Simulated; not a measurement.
# Ni4As4S4, r2SCAN: a self-consistent calculation at fixed positions

Program: an electronic-structure code (development build), plane waves with its own PAW datasets. The cell is a known structure type with other elements put in, then strained and with its atoms displaced. It was generated, and needn't be a real material. It carries a charge of -2 e.

## Input

Lengths are in Å, energies in eV and positions fractional. Keys for the starting density, mixing and convergence are left out.

```yaml
crystal:
  lattice:
    - [5.687325, 0.019979, -0.091857]
    - [0.019979, 5.642436, -0.006378]
    - [-0.091857, -0.006378, 5.535356]
  atoms:
    - { symbol: Ni, position: [0.985446, 0.975963, 0.029619] }
    - { symbol: Ni, position: [0.942509, 0.009559, 0.502824] }
    - { symbol: Ni, position: [0.51141, 0.994089, 0.49311] }
    - { symbol: Ni, position: [0.525775, 0.010032, 0.950736] }
    - { symbol: As, position: [0.401022, 0.369501, 0.317591] }
    - { symbol: As, position: [0.62369, 0.647262, 0.886225] }
    - { symbol: As, position: [0.136034, 0.412757, 0.861082] }
    - { symbol: As, position: [0.883681, 0.617107, 0.343322] }
    - { symbol: S, position: [0.601809, 0.390047, 0.630529] }
    - { symbol: S, position: [0.390181, 0.628185, 0.143769] }
    - { symbol: S, position: [0.899464, 0.355079, 0.126972] }
    - { symbol: S, position: [0.107362, 0.635811, 0.61681] }
kpoints:
  mp_grid: { grid: [3, 3, 3], shift: [0.5, 0.5, 0.0] }
magnetization:
  spin_polarized: false
scf:
  occupations: { method: fermi_dirac, width: 0.0407 }
  lower_state_search: "off"
hamiltonian:
  pseudopotentials: { kind: paw }
  xc: r2scan
total_charge: -2
basis:
  ecutwfc: 500
```

## Result

- Free energy: -46415.5395 eV per cell, -3867.9616 eV per atom (its zero depends on the PAW datasets)
- Energy extrapolated to zero smearing: -46415.5243 eV per cell
- Valence electrons: 158
- k-points at the start of the run: 14
- Spin: not polarised

Electrons near each atom are the smooth valence density's integral over a sphere (radii in Å: Ni 1.38, As 1.40, S 1.32). The spheres may overlap, only waves up to 11 Å⁻¹ are summed, and the values aren't ionic charges.

| Atom | Electrons |
|---|---|
| Ni 1 | 17.55 |
| Ni 2 | 17.58 |
| Ni 3 | 17.60 |
| Ni 4 | 17.75 |
| As 5 | 15.56 |
| As 6 | 15.29 |
| As 7 | 15.30 |
| As 8 | 15.42 |
| S 9 | 6.09 |
| S 10 | 6.89 |
| S 11 | 6.34 |
| S 12 | 6.53 |

Long-wave Fourier components of the smooth valence density, as the integral over the cell of the density times exp(-iG·r), in electrons:

| h k l | d, Å | Re | Im |
|---|---|---|---|
| 1 0 0 | 5.685 | -2.46 | 11.3 |
| 0 1 0 | 5.642 | 15.2 | 4.14 |
| 0 0 1 | 5.533 | 4.06 | -3.14 |
| 1 0 -1 | 4.032 | -1.34 | 1.37 |
| 1 1 0 | 4.019 | -16.7 | 15.6 |
| 1 -1 0 | 3.991 | 12.8 | 8.34 |
| 0 1 -1 | 3.955 | -2.08 | -0.48 |
| 0 1 1 | 3.946 | -6.22 | 6.80 |
| 1 0 1 | 3.902 | 0.26 | -8.23 |
| 1 1 -1 | 3.290 | -10.7 | -6.11 |
| 1 -1 -1 | 3.270 | 19.6 | 21.4 |
| 1 1 1 | 3.214 | 7.85 | -20.2 |
| 1 -1 1 | 3.204 | -10.4 | 3.60 |
| 2 0 0 | 2.842 | 54.0 | 4.62 |

This state isn't known to be the ground state. Spin polarisation was switched off, and a magnetic state may lie much lower.
